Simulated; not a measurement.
# Sb3Ti2Zn, a composed functional: a self-consistent calculation at fixed positions

Program: an electronic-structure code (development build), plane waves with its own PAW datasets. The cell is a known structure type with other elements put in, then strained and with its atoms displaced. It was generated, and needn't be a real material.

## Input

Lengths are in Å, energies in eV and positions fractional. Keys for the starting density, mixing and convergence are left out.

```yaml
crystal:
  lattice:
    - [3.770092, -0.044568, 0.037842]
    - [-0.044568, 3.963606, 0.004828]
    - [0.08337, 0.010637, 8.540957]
  atoms:
    - { symbol: Sb, position: [0.998216, 0.489441, 0.38959] }
    - { symbol: Sb, position: [0.492999, 0.99077, 0.615984] }
    - { symbol: Ti, position: [0.992492, 0.495664, 0.739037], spin: 1.0 }
    - { symbol: Ti, position: [0.504967, 0.00577, 0.273516], spin: 1.0 }
    - { symbol: Sb, position: [0.495776, 0.503649, 0.002868] }
    - { symbol: Zn, position: [0.001235, 0.000255, 0.003212] }
kpoints:
  mp_grid: { grid: [3, 3, 1], shift: [0, 0, 0] }
magnetization:
  spin_polarized: true
scf:
  occupations: { method: fermi_dirac }
hamiltonian:
  pseudopotentials: { kind: paw }
  xc:
    exchange: pbe
    correlation: pbe
    exx: [{ coeff: 0.178, omega: 1.17 }, { coeff: 0.04 }]
basis:
  ecutwfc: 420
```

## Result

The hybrid ran on the mesh above. Its free energy and density were then corrected to a 5×5×2 mesh, by adding the change that a PBE run showed between the two meshes.

- Free energy: -27780.8487 eV per cell, -4630.1414 eV per atom (its zero depends on the PAW datasets)
- Valence electrons: 81
- k-points at the start of the run: 5
- Spin: collinear
- Total spin moment of the cell: about -0.4 μB

Electrons near each atom are the smooth valence density's integral over a sphere (radii in Å: Sb 1.40, Ti 1.40, Zn 1.40). The spheres may overlap, only waves up to 11 Å⁻¹ are summed, and the values aren't ionic charges. The spin moments are the program's own, from other spheres that don't overlap.

| Atom | Electrons | Spin moment, μB |
|---|---|---|
| Sb 1 | 13.16 | 0.01 |
| Sb 2 | 13.15 | 0.01 |
| Ti 3 | 10.71 | -0.17 |
| Ti 4 | 10.70 | -0.14 |
| Sb 5 | 13.23 | 0.01 |
| Zn 6 | 11.34 | -0.02 |

Long-wave Fourier components of the smooth valence density, as its integral over the cell times exp(-iG·r), in electrons:

| h k l | d, Å | Re | Im |
|---|---|---|---|
| 0 0 1 | 8.540 | 1.82 | -0.01 |
| 0 0 2 | 4.270 | 6.67 | 0.49 |
| 0 1 0 | 3.963 | -1.19 | -0.42 |
| 1 0 0 | 3.769 | -1.05 | -0.03 |
| 0 1 1 | 3.599 | -2.26 | -2.78 |
| 0 1 -1 | 3.591 | -0.46 | 3.49 |
| 1 0 1 | 3.474 | -0.21 | 2.85 |
| 1 0 -1 | 3.423 | -0.61 | -3.13 |
| 0 1 2 | 2.909 | 0.42 | -13.5 |
| 0 1 -2 | 2.901 | -1.83 | 14.6 |
| 1 0 2 | 2.854 | -0.46 | 12.9 |
| 0 0 3 | 2.847 | 30.1 | -1.96 |
| 1 0 -2 | 2.798 | 0.59 | -14.4 |
| 1 -1 0 | 2.763 | -13.7 | 0.75 |

This state isn't known to be the ground state.
